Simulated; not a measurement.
# Be6Al2Sb4, r2SCAN: a self-consistent calculation at fixed positions

Program: an electronic-structure code (development build), plane waves with its own PAW datasets. The cell is a known structure type with other elements put in, at an estimated volume. It was generated, and needn't be a real material.

## Input

Lengths are in Å, energies in eV and positions fractional. Keys for the starting density, mixing and convergence are left out.

```yaml
crystal:
  lattice:
    - [0.0, 0.0, 5.803081]
    - [6.467709, 0.0, 0.0]
    - [3.233855, 6.299642, -2.901541]
  atoms:
    - { symbol: Be, position: [0.25, 0.5, 0.0] }
    - { symbol: Be, position: [0.75, 0.5, 0.0] }
    - { symbol: Al, position: [0.25, 0.0, 0.0] }
    - { symbol: Al, position: [0.75, 0.0, 0.0] }
    - { symbol: Sb, position: [0.10055, 0.09575, 0.2011] }
    - { symbol: Sb, position: [0.89945, 0.90425, 0.7989] }
    - { symbol: Sb, position: [0.39945, 0.29685, 0.7989] }
    - { symbol: Sb, position: [0.60055, 0.70315, 0.2011] }
    - { symbol: Be, position: [0.30794, 0.00409, 0.61588] }
    - { symbol: Be, position: [0.69206, 0.99591, 0.38412] }
    - { symbol: Be, position: [0.19206, 0.61997, 0.38412] }
    - { symbol: Be, position: [0.80794, 0.38003, 0.61588] }
kpoints:
  mp_grid: { grid: [4, 3, 3], shift: [0.5, 0.0, 0.0] }
magnetization:
  spin_polarized: false
scf:
  occupations: { method: fermi_dirac }
  lower_state_search: "off"
hamiltonian:
  pseudopotentials: { kind: paw }
  xc: r2scan
basis:
  ecutwfc: 500
```

## Result

- Free energy: -27620.2014 eV per cell, -2301.6834 eV per atom (its zero depends on the PAW datasets)
- Energy extrapolated to zero smearing: -27620.1037 eV per cell
- Valence electrons: 78
- k-points at the start of the run: 12
- Spin: not polarised

Electrons near each atom are the smooth valence density's integral over a sphere (radii in Å: Be 1.31, Al 1.40, Sb 1.40). The spheres may overlap, only waves up to 11 Å⁻¹ are summed, and the values aren't ionic charges.

| Atom | Electrons |
|---|---|
| Be 1 | 1.37 |
| Be 2 | 1.37 |
| Al 3 | 3.15 |
| Al 4 | 3.15 |
| Sb 5 | 13.49 |
| Sb 6 | 13.49 |
| Sb 7 | 13.49 |
| Sb 8 | 13.49 |
| Be 9 | 1.27 |
| Be 10 | 1.27 |
| Be 11 | 1.27 |
| Be 12 | 1.27 |

Long-wave Fourier components of the smooth valence density, as its integral over the cell times exp(-iG·r), in electrons:

| h k l | d, Å | Re | Im |
|---|---|---|---|
| 0 0 1 | 6.300 | 18.6 | 0.00 |
| 0 1 0 | 5.754 | 15.5 | 0.00 |
| 0 1 1 | 5.754 | 15.5 | 0.00 |
| 1 1 1 | 3.562 | -34.7 | 0.00 |
| 1 1 -1 | 3.562 | 34.7 | 0.00 |
| 1 -1 0 | 3.562 | 34.7 | 0.00 |
| 1 -1 -2 | 3.562 | -34.7 | 0.00 |
| 0 1 2 | 3.522 | -4.79 | 0.00 |
| 0 1 -1 | 3.522 | -4.79 | 0.00 |
| 0 2 1 | 3.234 | -28.4 | 0.00 |
| 0 0 2 | 3.150 | -27.9 | 0.00 |
| 2 0 -1 | 2.901 | 34.6 | 0.00 |
| 0 2 0 | 2.877 | -5.72 | 0.00 |
| 0 2 2 | 2.877 | -5.72 | 0.00 |

This state isn't known to be the ground state.
